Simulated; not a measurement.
# Sr4Mn2O8, a composed functional: a self-consistent calculation at fixed positions

Program: an electronic-structure code (development build), plane waves with its own PAW datasets. The cell is a slab in vacuum. It was generated, and needn't be a real material.

## Input

Lengths are in Å, energies in eV and positions fractional. Keys for the starting density, mixing and convergence are left out.

```yaml
crystal:
  lattice:
    - [6.926879, 0.0, 0.0]
    - [-1.082746, -3.682249, 0.0]
    - [0.0, 0.0, 23.68173121]
  atoms:
    - { symbol: Sr, position: [0.236623, 0.622791, 0.40151996] }
    - { symbol: Sr, position: [0.068661, 0.524595, 0.55624299] }
    - { symbol: Sr, position: [0.693926, 0.346177, 0.35892646] }
    - { symbol: Sr, position: [0.540631, 0.275722, 0.51434828] }
    - { symbol: Mn, position: [0.879399, 0.937211, 0.45609722] }
    - { symbol: Mn, position: [0.716351, 0.878137, 0.61484552] }
    - { symbol: O, position: [0.955538, 0.975437, 0.37905691] }
    - { symbol: O, position: [0.79753, 0.890912, 0.53589619] }
    - { symbol: O, position: [0.878684, 0.440577, 0.45524177] }
    - { symbol: O, position: [0.717886, 0.380535, 0.61477257] }
    - { symbol: O, position: [0.585053, 0.805142, 0.43340788] }
    - { symbol: O, position: [0.435607, 0.717561, 0.58747938] }
    - { symbol: O, position: [0.175429, 0.093335, 0.48278032] }
    - { symbol: O, position: [0.001695, 0.010697, 0.64107354] }
kpoints:
  mp_grid: { grid: [3, 5, 1], shift: [0.0, 0.0, 0.0] }
magnetization:
  spin_polarized: false
scf:
  occupations: { method: gaussian, width: 0.1668 }
  lower_state_search: "off"
hamiltonian:
  pseudopotentials: { kind: paw }
  xc: { exchange: r2scan, correlation: pbesol }
efield:
  axis: 3
  dipole_correction: true
basis:
  ecutwfc: 500
```

## Result

- Free energy: -26628.5905 eV per cell, -1902.0422 eV per atom (its zero depends on the PAW datasets)
- Energy extrapolated to zero smearing: -26628.4797 eV per cell
- Valence electrons: 118
- k-points at the start of the run: 8
- Spin: not polarised

Electrons near each atom are the smooth valence density's integral over a sphere (radii in Å: Sr 1.40, Mn 1.40, O 0.95). The spheres may overlap, only waves up to 11 Å⁻¹ are summed, and the values aren't ionic charges.

| Atom | Electrons |
|---|---|
| Sr 1 | 8.04 |
| Sr 2 | 8.02 |
| Sr 3 | 8.02 |
| Sr 4 | 8.08 |
| Mn 5 | 15.41 |
| Mn 6 | 14.98 |
| O 7 | 5.67 |
| O 8 | 5.73 |
| O 9 | 5.75 |
| O 10 | 5.64 |
| O 11 | 5.67 |
| O 12 | 5.57 |
| O 13 | 5.65 |
| O 14 | 5.43 |

Long-wave Fourier components of the smooth valence density, as its integral over the cell times exp(-iG·r), in electrons:

| h k l | d, Å | Re | Im |
|---|---|---|---|
| 0 0 1 | 23.682 | -99.4 | 1.05 |
| 0 0 2 | 11.841 | 54.5 | -1.38 |
| 0 0 3 | 7.894 | -7.38 | -0.56 |
| 1 0 0 | 6.646 | 12.9 | 32.7 |
| 1 0 1 | 6.398 | -16.0 | -28.9 |
| 1 0 -1 | 6.398 | -6.44 | -23.1 |
| 0 0 4 | 5.920 | -20.6 | 5.57 |
| 1 0 2 | 5.795 | 14.6 | 16.8 |
| 1 0 -2 | 5.795 | -0.08 | 3.27 |
| 1 0 3 | 5.084 | -9.33 | -4.97 |
| 1 0 -3 | 5.084 | 2.22 | 16.0 |
| 0 0 5 | 4.736 | 23.3 | -12.1 |
| 1 0 4 | 4.421 | 1.60 | -0.65 |
| 1 0 -4 | 4.421 | 2.78 | -24.1 |

This state isn't known to be the ground state.
